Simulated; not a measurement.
# CrCaF6, a composed functional: a self-consistent calculation at fixed positions

Program: an electronic-structure code (development build), plane waves with its own PAW datasets. The cell is disordered. It was generated, and needn't be a real material.

## Input

Lengths are in Å, energies in eV and positions fractional. Keys for the starting density, mixing and convergence are left out.

```yaml
crystal:
  lattice:
    - [4.481027, -1.163934, 0.642073]
    - [-0.316193, 5.358933, 0.125774]
    - [0.561568, -1.015014, 5.244147]
  atoms:
    - { symbol: Cr, position: [0.104261, 0.863449, 0.328048] }
    - { symbol: Ca, position: [0.627868, 0.231006, 0.680831] }
    - { symbol: F, position: [0.241435, 0.366956, 0.368751] }
    - { symbol: F, position: [0.152428, 0.483311, 0.887441] }
    - { symbol: F, position: [0.10903, 0.81748, 0.846236] }
    - { symbol: F, position: [0.717765, 0.770904, 0.772761] }
    - { symbol: F, position: [0.472783, 0.598041, 0.09414] }
    - { symbol: F, position: [0.675604, 0.385556, 0.198717] }
kpoints:
  mp_grid: { grid: [4, 4, 4], shift: [0.0, 0.0, 0.0] }
magnetization:
  spin_polarized: false
scf:
  occupations: { method: fermi_dirac }
  lower_state_search: "off"
hamiltonian:
  pseudopotentials: { kind: paw }
  xc:
    exchange: { pbe: { weight: 1.0, kappa: 0.534, mu: 0.1247 } }
    correlation: lyp
basis:
  ecutwfc: 420
```

## Result

- Free energy: -9919.1598 eV per cell, -1239.8950 eV per atom (its zero depends on the PAW datasets)
- Energy extrapolated to zero smearing: -9918.8472 eV per cell
- Valence electrons: 66
- k-points at the start of the run: 36
- Spin: not polarised

Electrons near each atom are the smooth valence density's integral over a sphere (radii in Å: Cr 1.40, Ca 1.40, F 0.96). The spheres may overlap, only waves up to 11 Å⁻¹ are summed, and the values aren't ionic charges.

| Atom | Electrons |
|---|---|
| Cr 1 | 12.34 |
| Ca 2 | 8.16 |
| F 3 | 6.53 |
| F 4 | 6.52 |
| F 5 | 6.52 |
| F 6 | 6.54 |
| F 7 | 6.49 |
| F 8 | 6.54 |

Long-wave Fourier components of the smooth valence density, as its integral over the cell times exp(-iG·r), in electrons:

| h k l | d, Å | Re | Im |
|---|---|---|---|
| 0 0 1 | 5.130 | 3.89 | -1.87 |
| 0 1 0 | 5.096 | -8.97 | 7.48 |
| 1 0 0 | 4.321 | 2.50 | -6.32 |
| 1 -1 0 | 3.843 | 3.58 | -10.2 |
| 0 1 -1 | 3.801 | -6.91 | 3.52 |
| 1 0 1 | 3.793 | -12.0 | -0.02 |
| 1 -1 1 | 3.618 | -6.53 | -0.45 |
| 0 1 1 | 3.455 | -11.3 | 10.3 |
| 1 0 -1 | 2.967 | 5.39 | 1.46 |
| 1 1 0 | 2.931 | 13.8 | 11.0 |
| 1 -1 -1 | 2.721 | 5.00 | 10.6 |
| 1 1 1 | 2.676 | -4.80 | -14.9 |
| 0 0 2 | 2.565 | -15.9 | 11.4 |
| 0 2 0 | 2.548 | -7.38 | 18.3 |

This state isn't known to be the ground state.
